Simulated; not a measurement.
# Li5SMnO2, PBE +U: a self-consistent calculation at fixed positions

Program: an electronic-structure code (development build), plane waves with its own PAW datasets. The cell is a known structure type with other elements put in, at an estimated volume. It was generated, and needn't be a real material.

## Input

Lengths are in Å, energies in eV and positions fractional. Keys for the starting density, mixing and convergence are left out.

```yaml
crystal:
  lattice:
    - [4.11143165, 0.0, 0.0]
    - [0.0, 4.11143165, 0.0]
    - [0.0, 0.0, 7.20352252]
  atoms:
    - { symbol: Li, position: [0.0, 0.0, 0.5], spin: 0.0 }
    - { symbol: S, position: [0.5, 0.5, 0.5], spin: 0.0 }
    - { symbol: Li, position: [0.0, 0.5, 0.2558], spin: 0.0 }
    - { symbol: Li, position: [0.5, 0.0, 0.2558], spin: 0.0 }
    - { symbol: Li, position: [0.0, 0.5, 0.7442], spin: 0.0 }
    - { symbol: Li, position: [0.5, 0.0, 0.7442], spin: 0.0 }
    - { symbol: Mn, position: [0.0, 0.0, 0.0], spin: 4.5 }
    - { symbol: O, position: [0.0, 0.0, 0.2187], spin: 0.0 }
    - { symbol: O, position: [0.0, 0.0, 0.7813], spin: 0.0 }
kpoints:
  mp_grid: { grid: [5, 5, 3], shift: [0.0, 0.0, 0.0] }
magnetization:
  spin_polarized: true
scf:
  occupations: { method: gaussian, width: 0.0564 }
hamiltonian:
  pseudopotentials: { kind: paw }
  xc: pbe
  hubbard:
    projectors: all-electron-ortho-atomic
    sites: [{ species: Mn, l: d, u_eff: 5.56 }]
total_charge: -2
basis:
  ecutwfc: 420
```

## Result

- Free energy: -6948.8238 eV per cell, -772.0915 eV per atom (its zero depends on the PAW datasets)
- Energy extrapolated to zero smearing: -6948.8226 eV per cell
- Valence electrons: 50
- k-points at the start of the run: 38 (the crystal's symmetry wasn't imposed)
- Spin: collinear
- Total spin moment of the cell: about 3.1 μB

Electrons near each atom are the smooth valence density's integral over a sphere (radii in Å: Li 1.40, S 1.32, Mn 1.40, O 0.95). The spheres may overlap, only waves up to 11 Å⁻¹ are summed, and the values aren't ionic charges. The spin moments are the program's own, from other spheres that don't overlap.

| Atom | Electrons | Spin moment, μB |
|---|---|---|
| Li 1 | 3.19 | -0.01 |
| S 2 | 5.43 | 0.00 |
| Li 3 | 3.09 | 0.00 |
| Li 4 | 3.09 | 0.00 |
| Li 5 | 3.09 | 0.00 |
| Li 6 | 3.09 | 0.00 |
| Mn 7 | 17.07 | 2.15 |
| O 8 | 5.99 | 0.02 |
| O 9 | 5.99 | 0.02 |

Eigenvalues of the Hubbard occupation matrices (spin up; spin down):

- Mn 7 3d: 0.56 0.97 0.97 0.97 0.98; 0.02 0.11 0.11 0.35 0.87

Long-wave Fourier components of the smooth valence density, as its integral over the cell times exp(-iG·r), in electrons:

| h k l | d, Å | Re | Im |
|---|---|---|---|
| 0 0 1 | 7.204 | 8.13 | 0.00 |
| 0 1 0 | 4.111 | 20.8 | 0.00 |
| 1 0 0 | 4.111 | 20.8 | 0.00 |
| 0 1 1 | 3.571 | 14.7 | 0.00 |
| 0 1 -1 | 3.571 | 14.7 | 0.00 |
| 1 0 1 | 3.571 | 14.7 | 0.00 |
| 1 0 -1 | 3.571 | 14.7 | 0.00 |
| 1 1 0 | 2.907 | 16.2 | 0.00 |
| 1 -1 0 | 2.907 | 16.2 | 0.00 |
| 0 1 2 | 2.709 | 1.42 | 0.00 |
| 0 1 -2 | 2.709 | 1.42 | 0.00 |
| 1 0 2 | 2.709 | 1.42 | 0.00 |
| 1 0 -2 | 2.709 | 1.42 | 0.00 |
| 1 1 1 | 2.696 | 7.65 | 0.00 |

This state isn't known to be the ground state.
